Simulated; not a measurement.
# F6NaBiCs2, PBE: a self-consistent calculation at fixed positions

Program: an electronic-structure code (development build), plane waves with its own PAW datasets. The cell is strained, with displaced atoms. It was generated, and needn't be a real material.

## Input

Lengths are in Å, energies in eV and positions fractional. Keys for the starting density, mixing and convergence are left out.

```yaml
crystal:
  lattice:
    - [-0.013459, 4.475301, 4.491709]
    - [4.496149, -0.013529, 4.491779]
    - [4.481088, 4.46031, 0.001531]
  atoms:
    - { symbol: F, position: [0.761678, 0.234391, 0.223602] }
    - { symbol: F, position: [0.216665, 0.747775, 0.256594] }
    - { symbol: F, position: [0.228377, 0.75955, 0.749207] }
    - { symbol: F, position: [0.749436, 0.238799, 0.779308] }
    - { symbol: F, position: [0.230756, 0.261568, 0.753173] }
    - { symbol: F, position: [0.774563, 0.760497, 0.231152] }
    - { symbol: Na, position: [0.511487, 0.509859, 0.505306] }
    - { symbol: Bi, position: [0.990342, 0.017681, 0.002075] }
    - { symbol: Cs, position: [0.261262, 0.239273, 0.238393] }
    - { symbol: Cs, position: [0.749447, 0.736724, 0.759201] }
kpoints:
  mp_grid: { grid: [4, 4, 4], shift: [0.0, 0.0, 0.0] }
magnetization:
  spin_polarized: true
scf:
  occupations: { method: fermi_dirac }
hamiltonian:
  pseudopotentials: { kind: paw }
  xc: pbe
basis:
  ecutwfc: 420
```

## Result

- Free energy: -30083.1120 eV per cell, -3008.3112 eV per atom (its zero depends on the PAW datasets)
- Energy extrapolated to zero smearing: -30083.1120 eV per cell
- Valence electrons: 84
- k-points at the start of the run: 36
- Spin: collinear, with every site's spin moment under 0.01 μB

Electrons near each atom are the smooth valence density's integral over a sphere (radii in Å: F 0.96, Na 1.40, Bi 1.40, Cs 1.40). The spheres may overlap, only waves up to 11 Å⁻¹ are summed, and the values aren't ionic charges.

| Atom | Electrons |
|---|---|
| F 1 | 6.78 |
| F 2 | 6.72 |
| F 3 | 6.71 |
| F 4 | 6.75 |
| F 5 | 6.72 |
| F 6 | 6.73 |
| Na 7 | 8.36 |
| Bi 8 | 13.11 |
| Cs 9 | 6.71 |
| Cs 10 | 6.71 |

Long-wave Fourier components of the smooth valence density, as its integral over the cell times exp(-iG·r), in electrons:

| h k l | d, Å | Re | Im |
|---|---|---|---|
| 0 1 0 | 5.192 | 4.85 | -0.64 |
| 1 0 0 | 5.192 | 7.74 | 1.25 |
| 1 1 1 | 5.171 | 6.96 | 0.73 |
| 0 0 1 | 5.169 | 7.30 | 0.25 |
| 0 1 1 | 4.495 | 20.6 | -5.37 |
| 1 1 0 | 4.491 | 20.4 | 1.63 |
| 1 0 1 | 4.474 | 20.5 | 1.97 |
| 1 -1 0 | 3.181 | 10.5 | 0.31 |
| 1 2 1 | 3.178 | 10.3 | -1.80 |
| 1 0 -1 | 3.177 | 10.6 | 3.87 |
| 2 1 1 | 3.170 | 10.7 | -0.63 |
| 0 1 -1 | 3.169 | 10.6 | -1.73 |
| 1 1 2 | 3.161 | 10.8 | -3.08 |
| 0 2 1 | 2.714 | -3.05 | -0.90 |

This state isn't known to be the ground state.
